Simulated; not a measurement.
# Au2Br6Sr2, revPBE0: a self-consistent calculation at fixed positions

Program: an electronic-structure code (development build), plane waves with its own PAW datasets. The cell is a known structure type with other elements put in, at an estimated volume. It was generated, and needn't be a real material.

## Input

Lengths are in Å, energies in eV and positions fractional. Keys for the starting density, mixing and convergence are left out.

```yaml
crystal:
  lattice:
    - [0.0, 7.629167, 0.0]
    - [7.629167, 0.0, 0.0]
    - [3.814584, 3.814584, -5.559198]
  atoms:
    - { symbol: Au, position: [0.0, 0.0, 0.0] }
    - { symbol: Au, position: [0.5, 0.5, 0.0] }
    - { symbol: Br, position: [0.222, 0.222, 0.0] }
    - { symbol: Br, position: [0.222, 0.778, 0.0] }
    - { symbol: Br, position: [0.778, 0.778, 0.0] }
    - { symbol: Br, position: [0.778, 0.222, 0.0] }
    - { symbol: Br, position: [0.7122, 0.7122, 0.5756] }
    - { symbol: Br, position: [0.2878, 0.2878, 0.4244] }
    - { symbol: Sr, position: [0.75, 0.25, 0.5] }
    - { symbol: Sr, position: [0.25, 0.75, 0.5] }
kpoints:
  mp_grid: { grid: [2, 2, 2], shift: [0, 0, 0] }
magnetization:
  spin_polarized: false
scf:
  occupations: { method: fermi_dirac, width: 0.015 }
hamiltonian:
  pseudopotentials: { kind: paw }
  xc: revpbe0
basis:
  ecutwfc: 420
```

## Result

The hybrid ran on the mesh above. Its free energy and density were then corrected to a 3×3×3 mesh, by adding the change that a revPBE run showed between the two meshes.

- Free energy: -50151.9494 eV per cell, -5015.1949 eV per atom (its zero depends on the PAW datasets)
- Valence electrons: 100
- k-points at the start of the run: 4
- Spin: not polarised

Electrons near each atom are the smooth valence density's integral over a sphere (radii in Å: Au 1.40, Br 1.40, Sr 1.40). The spheres may overlap, only waves up to 11 Å⁻¹ are summed, and the values aren't ionic charges.

| Atom | Electrons |
|---|---|
| Au 1 | 18.25 |
| Au 2 | 18.02 |
| Br 3 | 6.24 |
| Br 4 | 6.24 |
| Br 5 | 6.24 |
| Br 6 | 6.24 |
| Br 7 | 6.23 |
| Br 8 | 6.23 |
| Sr 9 | 7.78 |
| Sr 10 | 7.78 |

Long-wave Fourier components of the smooth valence density, as its integral over the cell times exp(-iG·r), in electrons:

| h k l | d, Å | Re | Im |
|---|---|---|---|
| 0 1 0 | 6.291 | 1.28 | 0.00 |
| 0 1 1 | 6.291 | 1.28 | 0.00 |
| 1 0 0 | 6.291 | 1.28 | 0.00 |
| 1 0 1 | 6.291 | 1.28 | 0.00 |
| 0 0 1 | 5.559 | 30.7 | 0.00 |
| 1 1 1 | 5.395 | 29.7 | 0.00 |
| 1 -1 0 | 5.395 | 29.7 | 0.00 |
| 1 1 0 | 3.872 | 32.7 | 0.00 |
| 1 -1 1 | 3.872 | 32.7 | 0.00 |
| 1 -1 -1 | 3.872 | 32.7 | 0.00 |
| 1 1 2 | 3.872 | 32.7 | 0.00 |
| 0 2 1 | 3.815 | 31.9 | 0.00 |
| 2 0 1 | 3.815 | 31.9 | 0.00 |
| 0 1 2 | 3.334 | 6.73 | 0.00 |

This state isn't known to be the ground state.
